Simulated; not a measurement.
# Tb2O4, PBE +U: a self-consistent calculation at fixed positions

Program: an electronic-structure code (development build), plane waves with its own PAW datasets. The cell is a known structure type with other elements put in, at an estimated volume. It was generated, and needn't be a real material.

## Input

Lengths are in Å, energies in eV and positions fractional. Keys for the starting density, mixing and convergence are left out.

```yaml
crystal:
  lattice:
    - [2.55566492, 2.55566492, 0.0]
    - [-2.55566492, 2.55566492, 0.0]
    - [0.0, 0.0, 5.11132985]
  atoms:
    - { symbol: Tb, position: [0.0, 0.0, 0.0], spin: 7.0 }
    - { symbol: Tb, position: [0.5, 0.5, 0.5], spin: -7.0 }
    - { symbol: O, position: [0.5, 0.0, 0.25] }
    - { symbol: O, position: [0.0, 0.5, 0.75] }
    - { symbol: O, position: [0.5, 0.0, 0.75] }
    - { symbol: O, position: [0.0, 0.5, 0.25] }
kpoints:
  mp_grid: { grid: [5, 5, 4], shift: [0.5, 0.5, 0.0] }
magnetization:
  spin_polarized: true
scf:
  occupations: { method: fermi_dirac }
hamiltonian:
  pseudopotentials: { kind: paw }
  xc: pbe
  hubbard:
    projectors: all-electron-ortho-atomic
    sites: [{ species: Tb, l: f, u_eff: 4.49 }]
basis:
  ecutwfc: 420
```

## Result

- Free energy: -22162.1727 eV per cell, -3693.6954 eV per atom (its zero depends on the PAW datasets)
- Energy extrapolated to zero smearing: -22162.1653 eV per cell
- Valence electrons: 62
- k-points at the start of the run: 18
- Spin: collinear
- Total spin moment of the cell: about 0.0 μB

Electrons near each atom are the smooth valence density's integral over a sphere (radii in Å: Tb 1.40, O 0.95). The spheres may overlap, only waves up to 11 Å⁻¹ are summed, and the values aren't ionic charges. The spin moments are the program's own, from other spheres that don't overlap.

| Atom | Electrons | Spin moment, μB |
|---|---|---|
| Tb 1 | 17.08 | 6.41 |
| Tb 2 | 17.08 | -6.41 |
| O 3 | 5.79 | 0.00 |
| O 4 | 5.79 | 0.00 |
| O 5 | 5.79 | 0.00 |
| O 6 | 5.79 | 0.00 |

Long-wave Fourier components of the smooth valence density, as its integral over the cell times exp(-iG·r), in electrons:

| h k l | d, Å | Re | Im |
|---|---|---|---|
| 0 1 1 | 2.951 | 22.5 | 0.00 |
| 0 1 -1 | 2.951 | 22.5 | 0.00 |
| 1 0 1 | 2.951 | 22.5 | 0.00 |
| 1 0 -1 | 2.951 | 22.5 | 0.00 |
| 0 0 2 | 2.556 | 3.58 | 0.00 |
| 1 1 0 | 2.556 | 3.59 | 0.00 |
| 1 -1 0 | 2.556 | 3.59 | 0.00 |
| 1 1 2 | 1.807 | 23.2 | 0.00 |
| 1 1 -2 | 1.807 | 23.2 | 0.00 |
| 1 -1 2 | 1.807 | 23.2 | 0.00 |
| 1 -1 -2 | 1.807 | 23.2 | 0.00 |
| 0 2 0 | 1.807 | 23.2 | 0.00 |
| 2 0 0 | 1.807 | 23.2 | 0.00 |
| 0 1 3 | 1.541 | 9.44 | 0.00 |

This state isn't known to be the ground state. An open f shell has many self-consistent states, and a run often ends in a higher one.
